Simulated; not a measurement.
# V2O2Cl2, PBE: a self-consistent calculation at fixed positions

Program: an electronic-structure code (development build), plane waves with its own PAW datasets. The cell is a slab in vacuum. It was generated, and needn't be a real material.

## Input

Lengths are in Å, energies in eV and positions fractional. Keys for the starting density, mixing and convergence are left out.

```yaml
crystal:
  lattice:
    - [7.745542, 0.0, 0.0]
    - [-0.060316, -3.524883, 0.0]
    - [0.0, 0.0, 18.9177969]
  atoms:
    - { symbol: V, position: [0.078257, 0.514605, 0.44931236] }
    - { symbol: V, position: [0.942926, 0.007855, 0.54665255] }
    - { symbol: O, position: [0.946222, 0.008672, 0.45260905] }
    - { symbol: O, position: [0.065289, 0.492829, 0.5452158] }
    - { symbol: Cl, position: [0.317213, 0.992024, 0.45060979] }
    - { symbol: Cl, position: [0.71455, 0.473864, 0.55068764] }
kpoints:
  mp_grid: { grid: [3, 5, 1], shift: [0.0, 0.5, 0.0] }
magnetization:
  spin_polarized: true
scf:
  occupations: { method: fermi_dirac }
hamiltonian:
  pseudopotentials: { kind: paw }
  xc: pbe
efield:
  axis: 3
  dipole_correction: true
  amplitude: 0.101
basis:
  ecutwfc: 420
```

## Result

- Free energy: -9122.3410 eV per cell, -1520.3902 eV per atom (its zero depends on the PAW datasets)
- Energy extrapolated to zero smearing: -9122.2768 eV per cell
- Valence electrons: 52
- k-points at the start of the run: 8
- Spin: collinear
- Total spin moment of the cell: about 4.0 μB

Electrons near each atom are the smooth valence density's integral over a sphere (radii in Å: V 1.40, O 0.95, Cl 1.28). The spheres may overlap, only waves up to 11 Å⁻¹ are summed, and the values aren't ionic charges. The spin moments are the program's own, from other spheres that don't overlap.

| Atom | Electrons | Spin moment, μB |
|---|---|---|
| V 1 | 12.55 | 1.48 |
| V 2 | 12.77 | 1.33 |
| O 3 | 5.72 | -0.06 |
| O 4 | 5.72 | -0.06 |
| Cl 5 | 6.19 | -0.01 |
| Cl 6 | 6.21 | -0.02 |

Long-wave Fourier components of the smooth valence density, as its integral over the cell times exp(-iG·r), in electrons:

| h k l | d, Å | Re | Im |
|---|---|---|---|
| 0 0 1 | 18.918 | -49.0 | -0.35 |
| 0 0 2 | 9.459 | 40.5 | 0.58 |
| 1 0 0 | 7.744 | 28.0 | -1.42 |
| 1 0 1 | 7.167 | -31.9 | 1.50 |
| 1 0 -1 | 7.167 | -21.3 | 1.16 |
| 0 0 3 | 6.306 | -28.4 | -0.63 |
| 1 0 2 | 5.992 | 32.1 | -1.45 |
| 1 0 -2 | 5.992 | 12.9 | -0.74 |
| 1 0 3 | 4.890 | -28.5 | 1.30 |
| 1 0 -3 | 4.890 | -4.22 | 0.17 |
| 0 0 4 | 4.729 | 14.8 | 0.46 |
| 1 0 4 | 4.036 | 21.9 | -1.11 |
| 1 0 -4 | 4.036 | -3.57 | 0.47 |
| 2 0 0 | 3.872 | 12.5 | -0.70 |

This state isn't known to be the ground state.
